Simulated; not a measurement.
# Fe4Sb4S3, PBE: a self-consistent calculation at fixed positions

Program: an electronic-structure code (development build), plane waves with its own PAW datasets. The cell is a crystal's, with a point defect. It was generated, and needn't be a real material.

## Input

Lengths are in Å, energies in eV and positions fractional. Keys for the starting density, mixing and convergence are left out.

```yaml
crystal:
  lattice:
    - [6.164294, -0.030413, -0.02065]
    - [-0.029958, 6.103418, 0.080168]
    - [2.303018, 0.063933, 5.718719]
  atoms:
    - { symbol: Fe, position: [0.701179, 0.012172, 0.288025] }
    - { symbol: Fe, position: [0.275561, 0.533014, 0.20731] }
    - { symbol: Fe, position: [0.288657, 0.994451, 0.695315] }
    - { symbol: Fe, position: [0.709897, 0.517405, 0.758493] }
    - { symbol: Sb, position: [0.155581, 0.131624, 0.114785] }
    - { symbol: Sb, position: [0.847854, 0.625491, 0.385055] }
    - { symbol: Sb, position: [0.872146, 0.876808, 0.861232] }
    - { symbol: Sb, position: [0.147294, 0.385657, 0.638536] }
    - { symbol: S, position: [0.639034, 0.161425, 0.668447] }
    - { symbol: S, position: [0.334244, 0.648592, 0.835625] }
    - { symbol: S, position: [0.673736, 0.36748, 0.157576] }
kpoints:
  mp_grid: { grid: [3, 3, 3], shift: [0.0, 0.0, 0.0] }
magnetization:
  spin_polarized: false
scf:
  occupations: { method: fermi_dirac }
  lower_state_search: "off"
hamiltonian:
  pseudopotentials: { kind: paw }
  xc: pbe
basis:
  ecutwfc: 420
```

## Result

- Free energy: -46564.4561 eV per cell, -4233.1324 eV per atom (its zero depends on the PAW datasets)
- Energy extrapolated to zero smearing: -46564.2695 eV per cell
- Valence electrons: 142
- k-points at the start of the run: 14
- Spin: not polarised

Electrons near each atom are the smooth valence density's integral over a sphere (radii in Å: Fe 1.40, Sb 1.40, S 1.32). The spheres may overlap, only waves up to 11 Å⁻¹ are summed, and the values aren't ionic charges.

| Atom | Electrons |
|---|---|
| Fe 1 | 15.65 |
| Fe 2 | 15.68 |
| Fe 3 | 15.88 |
| Fe 4 | 16.18 |
| Sb 5 | 13.02 |
| Sb 6 | 13.33 |
| Sb 7 | 13.16 |
| Sb 8 | 13.14 |
| S 9 | 5.33 |
| S 10 | 5.45 |
| S 11 | 5.29 |

Long-wave Fourier components of the smooth valence density, as its integral over the cell times exp(-iG·r), in electrons:

| h k l | d, Å | Re | Im |
|---|---|---|---|
| 0 1 0 | 6.102 | -4.11 | 0.35 |
| 1 0 0 | 5.725 | 9.32 | 2.16 |
| 0 0 1 | 5.725 | -1.03 | 6.95 |
| 1 0 1 | 5.103 | 4.17 | -6.38 |
| 0 1 1 | 4.231 | 3.64 | 1.10 |
| 1 -1 0 | 4.215 | 13.6 | -1.52 |
| 1 1 0 | 4.136 | -14.7 | 3.03 |
| 0 1 -1 | 4.121 | 9.55 | -0.70 |
| 1 1 1 | 3.927 | 45.9 | 0.22 |
| 1 -1 1 | 3.902 | 42.1 | 8.08 |
| 1 0 -1 | 3.458 | -1.12 | -4.97 |
| 2 0 1 | 3.053 | -2.12 | 2.28 |
| 1 0 2 | 3.053 | -30.3 | -0.07 |
| 0 2 0 | 3.051 | 43.3 | -10.5 |

This state isn't known to be the ground state.
